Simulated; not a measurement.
# N8Cr2Cu2, PBE: a self-consistent calculation at fixed positions

Program: an electronic-structure code (development build), plane waves with its own PAW datasets. The cell is a known structure type with other elements put in, then strained and with its atoms displaced. It was generated, and needn't be a real material.

## Input

Lengths are in Å, energies in eV and positions fractional. Keys for the starting density, mixing and convergence are left out.

```yaml
crystal:
  lattice:
    - [4.71442, 2.951206, -0.082568]
    - [4.656108, -2.855521, -0.091294]
    - [0.246266, -0.00542, -4.786602]
  atoms:
    - { symbol: "N", position: [0.128725, 0.121274, 0.223919] }
    - { symbol: "N", position: [0.882813, 0.882417, 0.770439] }
    - { symbol: Cr, position: [0.257873, 0.256152, 0.482936] }
    - { symbol: Cr, position: [0.740388, 0.741021, 0.510773] }
    - { symbol: "N", position: [0.380171, 0.909378, 0.708611] }
    - { symbol: "N", position: [0.081104, 0.61972, 0.299279] }
    - { symbol: "N", position: [0.613001, 0.095102, 0.304816] }
    - { symbol: "N", position: [0.943134, 0.365657, 0.712988] }
    - { symbol: "N", position: [0.411158, 0.411512, 0.743893] }
    - { symbol: "N", position: [0.599174, 0.585516, 0.249417] }
    - { symbol: Cu, position: [0.780664, 0.219023, 0.988354] }
    - { symbol: Cu, position: [0.210241, 0.784352, 0.998765] }
kpoints:
  mp_grid: { grid: [4, 4, 4], shift: [0.0, 0.5, 0.0] }
magnetization:
  spin_polarized: false
scf:
  occupations: { method: fermi_dirac }
  lower_state_search: "off"
hamiltonian:
  pseudopotentials: { kind: paw }
  xc: pbe
basis:
  ecutwfc: 420
```

## Result

- Free energy: -23061.9046 eV per cell, -1921.8254 eV per atom (its zero depends on the PAW datasets)
- Energy extrapolated to zero smearing: -23061.7253 eV per cell
- Valence electrons: 106
- k-points at the start of the run: 32
- Spin: not polarised

Electrons near each atom are the smooth valence density's integral over a sphere (radii in Å: N 1.02, Cr 1.40, Cu 1.40). The spheres may overlap, only waves up to 11 Å⁻¹ are summed, and the values aren't ionic charges.

| Atom | Electrons |
|---|---|
| N 1 | 4.60 |
| N 2 | 4.59 |
| Cr 3 | 14.85 |
| Cr 4 | 14.48 |
| N 5 | 4.64 |
| N 6 | 4.67 |
| N 7 | 4.65 |
| N 8 | 4.68 |
| N 9 | 4.43 |
| N 10 | 4.44 |
| Cu 11 | 19.14 |
| Cu 12 | 19.21 |

Long-wave Fourier components of the smooth valence density, as its integral over the cell times exp(-iG·r), in electrons:

| h k l | d, Å | Re | Im |
|---|---|---|---|
| 1 0 0 | 4.978 | 6.53 | -0.52 |
| 0 1 0 | 4.887 | 5.89 | -0.59 |
| 0 0 1 | 4.781 | 6.68 | 1.10 |
| 1 1 0 | 4.674 | 9.44 | 0.23 |
| 1 0 1 | 3.509 | 6.52 | 0.84 |
| 0 1 1 | 3.487 | 6.91 | 0.67 |
| 1 1 1 | 3.466 | 51.3 | 1.96 |
| 1 0 -1 | 3.391 | 10.4 | -0.46 |
| 0 1 -1 | 3.352 | 8.19 | -0.66 |
| 1 1 -1 | 3.231 | 50.2 | -1.84 |
| 1 -1 0 | 2.903 | -7.16 | -0.98 |
| 2 1 0 | 2.769 | 3.89 | 0.52 |
| 1 2 0 | 2.722 | 3.76 | 0.27 |
| 2 0 0 | 2.489 | -33.3 | -2.19 |

This state isn't known to be the ground state.
